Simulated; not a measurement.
# HfGe, r2SCAN: a self-consistent calculation at fixed positions

Program: an electronic-structure code (development build), plane waves with its own PAW datasets. The cell is a known structure type with other elements put in, then strained and with its atoms displaced. It was generated, and needn't be a real material.

## Input

Lengths are in Å, energies in eV and positions fractional. Keys for the starting density, mixing and convergence are left out.

```yaml
crystal:
  lattice:
    - [3.538389, 0.013243, -0.002897]
    - [0.013243, 3.561367, 0.020069]
    - [-0.002897, 0.020069, 3.564467]
  atoms:
    - { symbol: Hf, position: [0.535296, 0.54168, 0.520454] }
    - { symbol: Ge, position: [0.975624, 0.021851, 0.987956] }
kpoints:
  mp_grid: { grid: [5, 5, 5], shift: [0.0, 0.0, 0.0] }
magnetization:
  spin_polarized: false
scf:
  occupations: { method: fermi_dirac }
  lower_state_search: "off"
hamiltonian:
  pseudopotentials: { kind: paw }
  xc: r2scan
basis:
  ecutwfc: 500
```

## Result

- Free energy: -20036.0067 eV per cell, -10018.0033 eV per atom (its zero depends on the PAW datasets)
- Energy extrapolated to zero smearing: -20035.9654 eV per cell
- Valence electrons: 40
- k-points at the start of the run: 63
- Spin: not polarised

Electrons near each atom are the smooth valence density's integral over a sphere (radii in Å: Hf 1.40, Ge 1.40). The spheres may overlap, only waves up to 11 Å⁻¹ are summed, and the values aren't ionic charges.

| Atom | Electrons |
|---|---|
| Hf 1 | 23.72 |
| Ge 2 | 12.91 |

Long-wave Fourier components of the smooth valence density, as its integral over the cell times exp(-iG·r), in electrons:

| h k l | d, Å | Re | Im |
|---|---|---|---|
| 0 0 1 | 3.564 | -8.40 | 3.29 |
| 0 1 0 | 3.561 | -7.97 | 3.52 |
| 1 0 0 | 3.538 | -8.14 | 5.86 |
| 0 1 1 | 2.534 | 22.8 | -6.35 |
| 1 1 0 | 2.519 | 22.1 | -6.93 |
| 1 0 -1 | 2.513 | 23.7 | -0.74 |
| 1 0 1 | 2.509 | 22.6 | -3.24 |
| 0 1 -1 | 2.505 | 23.4 | -3.83 |
| 1 -1 0 | 2.501 | 23.3 | 3.07 |
| 1 1 1 | 2.064 | -2.94 | 7.89 |
| 1 -1 -1 | 2.056 | -5.13 | -0.53 |
| 1 1 -1 | 2.051 | -4.37 | 3.90 |
| 1 -1 1 | 2.038 | -5.55 | 3.70 |
| 0 0 2 | 1.782 | 16.7 | -1.69 |

This state isn't known to be the ground state.
